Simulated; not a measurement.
# Si4Zr2, PBE: a self-consistent calculation at fixed positions

Program: an electronic-structure code (development build), plane waves with its own PAW datasets. The cell is a known structure type with other elements put in, at an estimated volume. It was generated, and needn't be a real material.

## Input

Lengths are in Å, energies in eV and positions fractional. Keys for the starting density, mixing and convergence are left out.

```yaml
crystal:
  lattice:
    - [3.654323, 0.0, 0.0]
    - [1.827162, -7.220792, 0.0]
    - [0.0, 0.0, -3.626646]
  atoms:
    - { symbol: Si, position: [0.75, 0.5, 0.75] }
    - { symbol: Si, position: [0.25, 0.5, 0.25] }
    - { symbol: Zr, position: [0.106, 0.788, 0.75] }
    - { symbol: Zr, position: [0.894, 0.212, 0.25] }
    - { symbol: Si, position: [0.441, 0.118, 0.75] }
    - { symbol: Si, position: [0.559, 0.882, 0.25] }
kpoints:
  mp_grid: { grid: [5, 3, 5], shift: [0.0, 0.0, 0.0] }
magnetization:
  spin_polarized: false
scf:
  occupations: { method: fermi_dirac, width: 0.0178 }
  lower_state_search: "off"
hamiltonian:
  pseudopotentials: { kind: paw }
  xc: pbe
basis:
  ecutwfc: 420
```

## Result

- Free energy: -10914.7120 eV per cell, -1819.1187 eV per atom (its zero depends on the PAW datasets)
- Energy extrapolated to zero smearing: -10914.7109 eV per cell
- Valence electrons: 40
- k-points at the start of the run: 24
- Spin: not polarised

Electrons near each atom are the smooth valence density's integral over a sphere (radii in Å: Si 1.40, Zr 1.40). The spheres may overlap, only waves up to 11 Å⁻¹ are summed, and the values aren't ionic charges.

| Atom | Electrons |
|---|---|
| Si 1 | 3.55 |
| Si 2 | 3.55 |
| Zr 3 | 10.36 |
| Zr 4 | 10.36 |
| Si 5 | 3.66 |
| Si 6 | 3.66 |

Long-wave Fourier components of the smooth valence density, as its integral over the cell times exp(-iG·r), in electrons:

| h k l | d, Å | Re | Im |
|---|---|---|---|
| 0 1 0 | 7.221 | 3.24 | 0.00 |
| 0 2 0 | 3.610 | -9.32 | 0.00 |
| 1 0 0 | 3.543 | 8.18 | 0.00 |
| 1 1 0 | 3.543 | 8.19 | 0.00 |
| 0 1 1 | 3.241 | -10.8 | 0.00 |
| 0 1 -1 | 3.241 | 10.8 | 0.00 |
| 1 2 0 | 2.911 | -5.68 | 0.00 |
| 1 -1 0 | 2.911 | -5.68 | 0.00 |
| 0 2 1 | 2.559 | -3.13 | 0.00 |
| 0 2 -1 | 2.559 | 3.13 | 0.00 |
| 1 0 1 | 2.534 | 5.11 | 0.00 |
| 1 0 -1 | 2.534 | -5.11 | 0.00 |
| 1 1 1 | 2.534 | -5.11 | 0.00 |
| 1 1 -1 | 2.534 | 5.11 | 0.00 |

This state isn't known to be the ground state.
